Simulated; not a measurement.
# Ru2B2Dy, PBE: a self-consistent calculation at fixed positions

Program: an electronic-structure code (development build), plane waves with its own PAW datasets. The cell is a known structure type with other elements put in, then strained and with its atoms displaced. It was generated, and needn't be a real material.

## Input

Lengths are in Å, energies in eV and positions fractional. Keys for the starting density, mixing and convergence are left out.

```yaml
crystal:
  lattice:
    - [1.0e-05, 3.801594, -0.000513]
    - [3.801574, 1.0e-05, -0.003151]
    - [1.904454, 1.901398, -4.422767]
  atoms:
    - { symbol: Ru, position: [0.750589, 0.25591, 0.496298] }
    - { symbol: Ru, position: [0.25011, 0.75908, 0.48728] }
    - { symbol: B, position: [0.355303, 0.37889, 0.239388] }
    - { symbol: B, position: [0.649393, 0.635815, 0.740047] }
    - { symbol: Dy, position: [0.011463, 0.007149, 0.999661] }
kpoints:
  mp_grid: { grid: [5, 5, 4], shift: [0.0, 0.0, 0.5] }
magnetization:
  spin_polarized: false
scf:
  occupations: { method: fermi_dirac }
  lower_state_search: "off"
hamiltonian:
  pseudopotentials: { kind: paw }
  xc: pbe
basis:
  ecutwfc: 420
```

## Result

- Free energy: -22672.6444 eV per cell, -4534.5289 eV per atom (its zero depends on the PAW datasets)
- Energy extrapolated to zero smearing: -22672.2647 eV per cell
- Valence electrons: 58
- k-points at the start of the run: 50
- Spin: not polarised

Electrons near each atom are the smooth valence density's integral over a sphere (radii in Å: Ru 1.40, B 1.15, Dy 1.40). The spheres may overlap, only waves up to 11 Å⁻¹ are summed, and the values aren't ionic charges.

| Atom | Electrons |
|---|---|
| Ru 1 | 15.65 |
| Ru 2 | 15.65 |
| B 3 | 2.96 |
| B 4 | 2.97 |
| Dy 5 | 18.10 |

Long-wave Fourier components of the smooth valence density, as its integral over the cell times exp(-iG·r), in electrons:

| h k l | d, Å | Re | Im |
|---|---|---|---|
| 0 0 1 | 4.421 | -9.28 | -1.27 |
| 0 1 1 | 3.494 | 11.9 | -0.65 |
| 1 0 1 | 3.493 | 10.6 | -1.16 |
| 1 0 0 | 3.492 | 12.0 | -0.98 |
| 0 1 0 | 3.490 | 11.9 | -0.53 |
| 1 1 1 | 2.688 | -3.53 | -1.37 |
| 1 -1 0 | 2.688 | -3.43 | -1.03 |
| 0 1 2 | 2.331 | 10.7 | -0.36 |
| 1 0 2 | 2.330 | 12.0 | -0.49 |
| 1 0 -1 | 2.329 | 11.9 | -0.88 |
| 0 1 -1 | 2.327 | 10.8 | -0.56 |
| 1 1 2 | 2.298 | 24.4 | -0.34 |
| 1 -1 -1 | 2.298 | 24.1 | -0.38 |
| 1 -1 1 | 2.296 | 24.3 | 1.14 |

This state isn't known to be the ground state.
